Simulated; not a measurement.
# VO2Li, PBE with spin-orbit coupling: a self-consistent calculation at fixed positions

Program: an electronic-structure code (development build), plane waves with its own PAW datasets. The cell is strained, with displaced atoms. It was generated, and needn't be a real material.

## Input

Lengths are in Å, energies in eV and positions fractional. Keys for the starting density, mixing and convergence are left out.

```yaml
crystal:
  lattice:
    - [2.8318, 0.000495, 0.007018]
    - [-1.415471, 2.441113, -0.003735]
    - [-1.403577, 0.813085, 4.87349]
  atoms:
    - { symbol: V, position: [0.563641, 0.550849, 0.496018], spin: 2, spin_axis: [-0.27326, 0.1583, 0.94882] }
    - { symbol: O, position: [0.232086, 0.733274, 0.701816] }
    - { symbol: O, position: [0.756705, 0.25111, 0.302602] }
    - { symbol: Li, position: [0.999415, 0.990504, 0.937555] }
kpoints:
  mp_grid: { grid: [7, 7, 4], shift: [0.0, 0.0, 0.5] }
magnetization:
  noncollinear: true
  spin_orbit: true
scf:
  occupations: { method: fermi_dirac, width: 0.0452 }
hamiltonian:
  pseudopotentials: { kind: paw_fr }
  xc: pbe
basis:
  ecutwfc: 420
```

## Result

- Free energy: -4254.5317 eV per cell, -1063.6329 eV per atom (its zero depends on the PAW datasets)
- Energy extrapolated to zero smearing: -4254.5252 eV per cell
- Valence electrons: 28
- k-points at the start of the run: 196
- Spin: spinor wavefunctions
- Total spin moment of the cell: about (-0.5, 0.3, 1.8) μB

Electrons near each atom are the smooth valence density's integral over a sphere (radii in Å: V 1.40, O 0.95, Li 1.40). The spheres may overlap, only waves up to 11 Å⁻¹ are summed, and the values aren't ionic charges. The spin moments are the program's own, under a smooth weight round each atom that overlaps its neighbours', so an atom can show some of a neighbour's spin and they needn't add up to the total.

| Atom | Electrons | Spin moment (x, y, z), μB |
|---|---|---|
| V 1 | 14.29 | -0.42, 0.24, 1.46 |
| O 2 | 5.92 | -0.10, 0.06, 0.36 |
| O 3 | 5.88 | -0.11, 0.06, 0.38 |
| Li 4 | 3.44 | -0.01, 0.01, 0.04 |

Long-wave Fourier components of the smooth valence density, as its integral over the cell times exp(-iG·r), in electrons:

| h k l | d, Å | Re | Im |
|---|---|---|---|
| 0 0 1 | 4.877 | -11.9 | 0.68 |
| 0 0 2 | 2.438 | 2.01 | 1.72 |
| 1 0 0 | 2.418 | -4.24 | 2.77 |
| 1 -1 -1 | 2.414 | -3.27 | 0.02 |
| 0 1 0 | 2.408 | -5.44 | 2.30 |
| 1 -1 0 | 2.326 | 1.06 | -0.53 |
| 1 0 -1 | 2.320 | 0.56 | -3.80 |
| 0 1 1 | 2.316 | 1.11 | -1.50 |
| 1 0 1 | 2.039 | 12.7 | -1.46 |
| 1 -1 -2 | 2.031 | 11.9 | -1.81 |
| 0 1 -1 | 2.031 | 13.0 | -2.09 |
| 1 -1 1 | 1.882 | -2.16 | 0.73 |
| 1 0 -2 | 1.875 | -0.85 | 1.51 |
| 0 1 2 | 1.874 | -0.64 | 2.59 |

A later search on this cell and these settings reached a state 4.8 meV per atom lower, so the state above isn't the ground state.
